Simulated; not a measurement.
# Au, a composed functional: a self-consistent calculation at fixed positions

Program: an electronic-structure code (development build), plane waves with its own PAW datasets. The system is an isolated atom, molecule or cluster in a periodic box.

## Input

Lengths are in Å, energies in eV and positions fractional. Keys for the starting density, mixing and convergence are left out.

```yaml
crystal:
  lattice:
    - [7.460429, 0.0, 0.0]
    - [0.0, 7.815093, 0.0]
    - [0.0, 0.0, 7.673929]
  atoms:
    - { symbol: Au, position: [0.5, 0.5, 0.5], spin: 1.0 }
kpoints:
  mp_grid: { grid: [1, 1, 1], shift: [0.0, 0.0, 0.0] }
magnetization:
  spin_polarized: true
scf:
  occupations: { method: fermi_dirac, width: 0.0389 }
hamiltonian:
  pseudopotentials: { kind: paw }
  xc:
    exchange: { pbe: { weight: 1.0, kappa: 0.558, mu: 0.1475 } }
    correlation: lyp
basis:
  ecutwfc: 420
```

## Result

- Free energy: -13008.4228 eV per cell, -13008.4228 eV per atom (its zero depends on the PAW datasets)
- Energy extrapolated to zero smearing: -13008.4220 eV per cell
- Valence electrons: 19
- k-points at the start of the run: 1
- Spin: collinear
- Total spin moment of the cell: about 1.0 μB

Electrons near each atom are the smooth valence density's integral over a sphere (radii in Å: Au 1.40). The spheres may overlap, only waves up to 11 Å⁻¹ are summed, and the values aren't ionic charges. The spin moments are the program's own, from other spheres that don't overlap.

| Atom | Electrons | Spin moment, μB |
|---|---|---|
| Au 1 | 17.52 | 0.98 |

Long-wave Fourier components of the smooth valence density, as its integral over the cell times exp(-iG·r), in electrons:

| h k l | d, Å | Re | Im |
|---|---|---|---|
| 0 1 0 | 7.815 | -17.5 | 0.00 |
| 0 0 1 | 7.674 | -17.5 | 0.00 |
| 1 0 0 | 7.460 | -17.4 | 0.00 |
| 0 1 1 | 5.476 | 16.2 | 0.00 |
| 0 1 -1 | 5.476 | 16.2 | 0.00 |
| 1 1 0 | 5.396 | 16.2 | 0.00 |
| 1 -1 0 | 5.396 | 16.2 | 0.00 |
| 1 0 1 | 5.349 | 16.1 | 0.00 |
| 1 0 -1 | 5.349 | 16.1 | 0.00 |
| 1 1 1 | 4.414 | -15.0 | 0.00 |
| 1 1 -1 | 4.414 | -15.0 | 0.00 |
| 1 -1 1 | 4.414 | -15.0 | 0.00 |
| 1 -1 -1 | 4.414 | -15.0 | 0.00 |
| 0 2 0 | 3.908 | 14.1 | 0.00 |

This state isn't known to be the ground state.
